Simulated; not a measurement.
# Mg3Tl3Ce3, PBE: a self-consistent calculation at fixed positions

Program: an electronic-structure code (development build), plane waves with its own PAW datasets. The cell is strained, with displaced atoms. It was generated, and needn't be a real material.

## Input

Lengths are in Å, energies in eV and positions fractional. Keys for the starting density, mixing and convergence are left out.

```yaml
crystal:
  lattice:
    - [3.810008, 6.753546, -0.010847]
    - [-3.805024, 6.750668, -0.015092]
    - [0.002598, -0.009165, 4.729982]
  atoms:
    - { symbol: Mg, position: [0.74031, 0.239215, 0.546569] }
    - { symbol: Mg, position: [0.225269, 0.019931, 0.480749] }
    - { symbol: Mg, position: [0.97792, 0.746388, 0.524994] }
    - { symbol: Tl, position: [0.991176, 0.023301, 0.022346] }
    - { symbol: Tl, position: [0.649586, 0.669292, 0.438089] }
    - { symbol: Tl, position: [0.36198, 0.29793, 0.499709] }
    - { symbol: Ce, position: [0.40348, 0.587744, 0.971262] }
    - { symbol: Ce, position: [0.585493, 0.983151, 0.043035] }
    - { symbol: Ce, position: [0.023949, 0.406874, 0.002699] }
kpoints:
  mp_grid: { grid: [3, 3, 4], shift: [0.5, 0.0, 0.0] }
magnetization:
  spin_polarized: false
scf:
  occupations: { method: fermi_dirac, width: 0.0175 }
  lower_state_search: "off"
hamiltonian:
  pseudopotentials: { kind: paw }
  xc: pbe
basis:
  ecutwfc: 420
```

## Result

- Free energy: -59831.4196 eV per cell, -6647.9355 eV per atom (its zero depends on the PAW datasets)
- Energy extrapolated to zero smearing: -59831.3986 eV per cell
- Valence electrons: 105
- k-points at the start of the run: 19
- Spin: not polarised

Electrons near each atom are the smooth valence density's integral over a sphere (radii in Å: Mg 1.40, Tl 1.40, Ce 1.40). The spheres may overlap, only waves up to 11 Å⁻¹ are summed, and the values aren't ionic charges.

| Atom | Electrons |
|---|---|
| Mg 1 | 8.97 |
| Mg 2 | 8.97 |
| Mg 3 | 8.90 |
| Tl 4 | 11.47 |
| Tl 5 | 11.51 |
| Tl 6 | 11.53 |
| Ce 7 | 9.28 |
| Ce 8 | 9.34 |
| Ce 9 | 9.29 |

Long-wave Fourier components of the smooth valence density, as its integral over the cell times exp(-iG·r), in electrons:

| h k l | d, Å | Re | Im |
|---|---|---|---|
| 1 1 0 | 6.752 | 0.34 | -0.18 |
| 1 0 0 | 6.635 | 0.48 | 0.49 |
| 0 1 0 | 6.631 | 5.11 | -2.96 |
| 0 0 1 | 4.730 | -10.9 | -3.28 |
| 1 1 -1 | 3.881 | 10.1 | -6.50 |
| 2 1 0 | 3.876 | 6.88 | 2.85 |
| 1 2 0 | 3.874 | 10.3 | -5.42 |
| 1 1 1 | 3.867 | 0.07 | 3.67 |
| 0 1 -1 | 3.856 | -0.76 | 4.24 |
| 1 0 -1 | 3.853 | 5.54 | -3.80 |
| 1 0 1 | 3.850 | 7.29 | 0.44 |
| 0 1 1 | 3.845 | 5.51 | -1.91 |
| 1 -1 0 | 3.808 | 13.1 | -1.93 |
| 2 2 0 | 3.376 | 4.31 | -2.88 |

This state isn't known to be the ground state.
